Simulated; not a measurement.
# CGa2, a composed functional: a self-consistent calculation at fixed positions

Program: an electronic-structure code (development build), plane waves with its own PAW datasets. The cell is a known structure type with other elements put in, at an estimated volume. It was generated, and needn't be a real material.

## Input

Lengths are in Å, energies in eV and positions fractional. Keys for the starting density, mixing and convergence are left out.

```yaml
crystal:
  lattice:
    - [0.0, 2.752514, 2.752514]
    - [2.752514, 0.0, 2.752514]
    - [2.752514, 2.752514, 0.0]
  atoms:
    - { symbol: C, position: [0.0, 0.0, 0.0] }
    - { symbol: Ga, position: [0.25, 0.25, 0.25] }
    - { symbol: Ga, position: [0.75, 0.75, 0.75] }
kpoints:
  mp_grid: { grid: [6, 6, 6], shift: [0.0, 0.0, 0.0] }
magnetization:
  spin_polarized: false
scf:
  occupations: { method: fermi_dirac }
  lower_state_search: "off"
hamiltonian:
  pseudopotentials: { kind: paw }
  xc: { exchange: { b88: 0.64, rpw86: 0.36 }, correlation: lda }
basis:
  ecutwfc: 420
```

## Result

- Free energy: -7923.1976 eV per cell, -2641.0659 eV per atom (its zero depends on the PAW datasets)
- Energy extrapolated to zero smearing: -7923.1762 eV per cell
- Valence electrons: 30
- k-points at the start of the run: 16
- Spin: not polarised

Electrons near each atom are the smooth valence density's integral over a sphere (radii in Å: C 1.06, Ga 1.40). The spheres may overlap, only waves up to 11 Å⁻¹ are summed, and the values aren't ionic charges.

| Atom | Electrons |
|---|---|
| C 1 | 3.58 |
| Ga 2 | 12.11 |
| Ga 3 | 12.11 |

Long-wave Fourier components of the smooth valence density, as its integral over the cell times exp(-iG·r), in electrons:

| h k l | d, Å | Re | Im |
|---|---|---|---|
| 0 0 1 | 3.178 | 2.58 | 0.00 |
| 0 1 0 | 3.178 | 2.58 | 0.00 |
| 1 0 0 | 3.178 | 2.58 | 0.00 |
| 1 1 1 | 3.178 | 2.58 | 0.00 |
| 0 1 1 | 2.752 | -15.2 | 0.00 |
| 1 0 1 | 2.752 | -15.2 | 0.00 |
| 1 1 0 | 2.752 | -15.2 | 0.00 |
| 0 1 -1 | 1.946 | 14.7 | 0.00 |
| 1 0 -1 | 1.946 | 14.7 | 0.00 |
| 1 1 2 | 1.946 | 14.7 | 0.00 |
| 1 2 1 | 1.946 | 14.7 | 0.00 |
| 1 -1 0 | 1.946 | 14.7 | 0.00 |
| 2 1 1 | 1.946 | 14.7 | 0.00 |
| 0 1 2 | 1.660 | 0.61 | 0.00 |

This state isn't known to be the ground state.
